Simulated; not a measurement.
# P2Sr2Ag2, a composed functional: a self-consistent calculation at fixed positions

Program: an electronic-structure code (development build), plane waves with its own PAW datasets. The cell is strained, with displaced atoms. It was generated, and needn't be a real material.

## Input

Lengths are in Å, energies in eV and positions fractional. Keys for the starting density, mixing and convergence are left out.

```yaml
crystal:
  lattice:
    - [4.341271, 0.003065, 0.012491]
    - [-2.167981, 3.79677, -0.029939]
    - [0.023317, -0.051069, 8.143369]
  atoms:
    - { symbol: P, position: [0.333093, 0.643702, 0.235664] }
    - { symbol: P, position: [0.672027, 0.328981, 0.757834] }
    - { symbol: Sr, position: [0.00375, 0.014692, 0.989124] }
    - { symbol: Sr, position: [0.977144, 0.99053, 0.509913] }
    - { symbol: Ag, position: [0.307139, 0.682884, 0.758223] }
    - { symbol: Ag, position: [0.660867, 0.331065, 0.23668] }
kpoints:
  mp_grid: { grid: [5, 5, 3], shift: [0.0, 0.0, 0.0] }
magnetization:
  spin_polarized: false
scf:
  occupations: { method: fermi_dirac }
  lower_state_search: "off"
hamiltonian:
  pseudopotentials: { kind: paw }
  xc:
    exchange: { pbe: { weight: 1.0, kappa: 0.673, mu: 0.1189 } }
    correlation: { pbe: { weight: 1.0, beta: 0.0877 } }
basis:
  ecutwfc: 420
```

## Result

- Free energy: -23428.0485 eV per cell, -3904.6748 eV per atom (its zero depends on the PAW datasets)
- Energy extrapolated to zero smearing: -23428.0374 eV per cell
- Valence electrons: 68
- k-points at the start of the run: 38
- Spin: not polarised

Electrons near each atom are the smooth valence density's integral over a sphere (radii in Å: P 1.39, Sr 1.40, Ag 1.40). The spheres may overlap, only waves up to 11 Å⁻¹ are summed, and the values aren't ionic charges.

| Atom | Electrons |
|---|---|
| P 1 | 4.52 |
| P 2 | 4.59 |
| Sr 3 | 8.11 |
| Sr 4 | 8.04 |
| Ag 5 | 18.26 |
| Ag 6 | 18.22 |

Long-wave Fourier components of the smooth valence density, as the integral over the cell of the density times exp(-iG·r), in electrons:

| h k l | d, Å | Re | Im |
|---|---|---|---|
| 0 0 1 | 8.143 | 3.06 | 1.16 |
| 0 0 2 | 4.071 | -23.2 | -1.12 |
| 0 1 0 | 3.798 | -4.31 | 0.10 |
| 1 0 0 | 3.772 | -3.77 | -0.53 |
| 1 -1 0 | 3.767 | -8.09 | -1.37 |
| 0 1 -1 | 3.459 | 19.6 | -3.22 |
| 1 -1 1 | 3.433 | -18.8 | -3.40 |
| 0 1 1 | 3.426 | -21.6 | 0.98 |
| 1 0 -1 | 3.424 | -21.3 | -3.88 |
| 1 0 1 | 3.421 | 19.4 | 2.55 |
| 1 -1 -1 | 3.404 | 16.4 | 2.40 |
| 0 1 -2 | 2.795 | 23.0 | -1.14 |
| 1 -1 2 | 2.780 | 21.4 | 2.64 |
| 1 0 -2 | 2.768 | 17.3 | 0.84 |

This state isn't known to be the ground state.
